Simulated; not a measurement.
# Al2Ir2Ba3, a composed functional: a self-consistent calculation at fixed positions

Program: an electronic-structure code (development build), plane waves with its own PAW datasets. The cell is a known structure type with other elements put in, at an estimated volume. It was generated, and needn't be a real material.

## Input

Lengths are in Å, energies in eV and positions fractional. Keys for the starting density, mixing and convergence are left out.

```yaml
crystal:
  lattice:
    - [0.0, 0.0, 5.058716]
    - [4.443545, 0.0, 0.0]
    - [2.221773, 9.979116, -2.529358]
  atoms:
    - { symbol: Al, position: [0.4378, 0.0622, 0.8756] }
    - { symbol: Al, position: [0.5622, 0.9378, 0.1244] }
    - { symbol: Ir, position: [0.3629, 0.6371, 0.7258] }
    - { symbol: Ir, position: [0.6371, 0.3629, 0.2742] }
    - { symbol: Ba, position: [0.0, 0.5, 0.0] }
    - { symbol: Ba, position: [0.1829, 0.8171, 0.3658] }
    - { symbol: Ba, position: [0.8171, 0.1829, 0.6342] }
kpoints:
  mp_grid: { grid: [4, 4, 2], shift: [0.5, 0.0, 0.5] }
magnetization:
  spin_polarized: false
scf:
  occupations: { method: fermi_dirac, width: 0.028 }
  lower_state_search: "off"
hamiltonian:
  pseudopotentials: { kind: paw }
  xc: { exchange: r2scan, correlation: pbesol }
basis:
  ecutwfc: 500
```

## Result

- Free energy: -42933.4400 eV per cell, -6133.3486 eV per atom (its zero depends on the PAW datasets)
- Energy extrapolated to zero smearing: -42933.4320 eV per cell
- Valence electrons: 70
- k-points at the start of the run: 16
- Spin: not polarised

Electrons near each atom are the smooth valence density's integral over a sphere (radii in Å: Al 1.40, Ir 1.40, Ba 1.40). The spheres may overlap, only waves up to 11 Å⁻¹ are summed, and the values aren't ionic charges.

| Atom | Electrons |
|---|---|
| Al 1 | 2.09 |
| Al 2 | 2.09 |
| Ir 3 | 15.81 |
| Ir 4 | 15.81 |
| Ba 5 | 7.36 |
| Ba 6 | 7.36 |
| Ba 7 | 7.36 |

Long-wave Fourier components of the smooth valence density, as its integral over the cell times exp(-iG·r), in electrons:

| h k l | d, Å | Re | Im |
|---|---|---|---|
| 0 0 1 | 9.979 | -4.08 | 0.00 |
| 0 0 2 | 4.990 | -21.9 | 0.00 |
| 1 0 0 | 4.904 | -9.87 | 0.00 |
| 1 0 -1 | 4.904 | -9.87 | 0.00 |
| 0 1 0 | 4.337 | -15.6 | 0.00 |
| 0 1 1 | 4.337 | -15.6 | 0.00 |
| 1 0 1 | 4.027 | 15.8 | 0.00 |
| 1 0 -2 | 4.027 | 15.8 | 0.00 |
| 0 1 2 | 3.695 | 7.47 | 0.00 |
| 0 1 -1 | 3.695 | 7.49 | 0.00 |
| 1 1 0 | 3.338 | 24.7 | 0.00 |
| 1 -1 -1 | 3.338 | 24.7 | 0.00 |
| 0 0 3 | 3.326 | 19.5 | 0.00 |
| 1 1 1 | 3.166 | -12.8 | 0.00 |

This state isn't known to be the ground state.
